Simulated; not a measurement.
# H8Mo2Hg2, r2SCAN: a self-consistent calculation at fixed positions

Program: an electronic-structure code (development build), plane waves with its own PAW datasets. The cell is a known structure type with other elements put in, at an estimated volume. It was generated, and needn't be a real material.

## Input

Lengths are in Å, energies in eV and positions fractional. Keys for the starting density, mixing and convergence are left out.

```yaml
crystal:
  lattice:
    - [0.0, 5.983286, 0.0]
    - [5.574189, -2.991643, 0.0]
    - [1.930087, 0.0, -4.713061]
  atoms:
    - { symbol: H, position: [0.1888, 0.1964, 0.968] }
    - { symbol: H, position: [0.9924, 0.8036, 0.532] }
    - { symbol: H, position: [0.8112, 0.8036, 0.032] }
    - { symbol: H, position: [0.0076, 0.1964, 0.468] }
    - { symbol: H, position: [0.4782, 0.2282, 0.5312] }
    - { symbol: H, position: [0.25, 0.7718, 0.9688] }
    - { symbol: H, position: [0.5218, 0.7718, 0.4688] }
    - { symbol: H, position: [0.75, 0.2282, 0.0312] }
    - { symbol: Mo, position: [0.18801, 0.0, 0.75] }
    - { symbol: Mo, position: [0.81199, 0.0, 0.25] }
    - { symbol: Hg, position: [0.5, 0.5, 0.0] }
    - { symbol: Hg, position: [0.0, 0.5, 0.5] }
kpoints:
  mp_grid: { grid: [4, 4, 4], shift: [0.0, 0.5, 0.5] }
magnetization:
  spin_polarized: false
scf:
  occupations: { method: fermi_dirac }
  lower_state_search: "off"
hamiltonian:
  pseudopotentials: { kind: paw }
  xc: r2scan
basis:
  ecutwfc: 500
```

## Result

- Free energy: -37710.0874 eV per cell, -3142.5073 eV per atom (its zero depends on the PAW datasets)
- Energy extrapolated to zero smearing: -37709.9727 eV per cell
- Valence electrons: 76
- k-points at the start of the run: 20
- Spin: not polarised

Electrons near each atom are the smooth valence density's integral over a sphere (radii in Å: H 0.66, Mo 1.40, Hg 1.40). The spheres may overlap, only waves up to 11 Å⁻¹ are summed, and the values aren't ionic charges.

| Atom | Electrons |
|---|---|
| H 1 | 0.65 |
| H 2 | 0.65 |
| H 3 | 0.65 |
| H 4 | 0.65 |
| H 5 | 0.69 |
| H 6 | 0.69 |
| H 7 | 0.69 |
| H 8 | 0.69 |
| Mo 9 | 12.49 |
| Mo 10 | 12.49 |
| Hg 11 | 18.46 |
| Hg 12 | 18.46 |

Long-wave Fourier components of the smooth valence density, as its integral over the cell times exp(-iG·r), in electrons:

| h k l | d, Å | Re | Im |
|---|---|---|---|
| 1 0 0 | 5.176 | 9.04 | 0.00 |
| 1 -1 0 | 5.176 | 9.04 | 0.00 |
| 0 1 0 | 5.158 | -9.64 | 0.00 |
| 1 0 1 | 3.870 | -10.8 | 0.00 |
| 1 -1 -1 | 3.870 | 10.8 | 0.00 |
| 1 0 -1 | 3.195 | -41.1 | 0.00 |
| 1 -1 1 | 3.195 | 41.1 | 0.00 |
| 1 1 1 | 3.005 | 39.3 | 0.00 |
| 1 -2 -1 | 3.005 | -39.3 | 0.00 |
| 2 -1 0 | 2.992 | -35.2 | 0.00 |
| 1 1 0 | 2.982 | 6.24 | 0.00 |
| 1 -2 0 | 2.982 | 6.24 | 0.00 |
| 2 0 0 | 2.588 | 13.1 | 0.00 |
| 2 -2 0 | 2.588 | 13.1 | 0.00 |

This state isn't known to be the ground state.
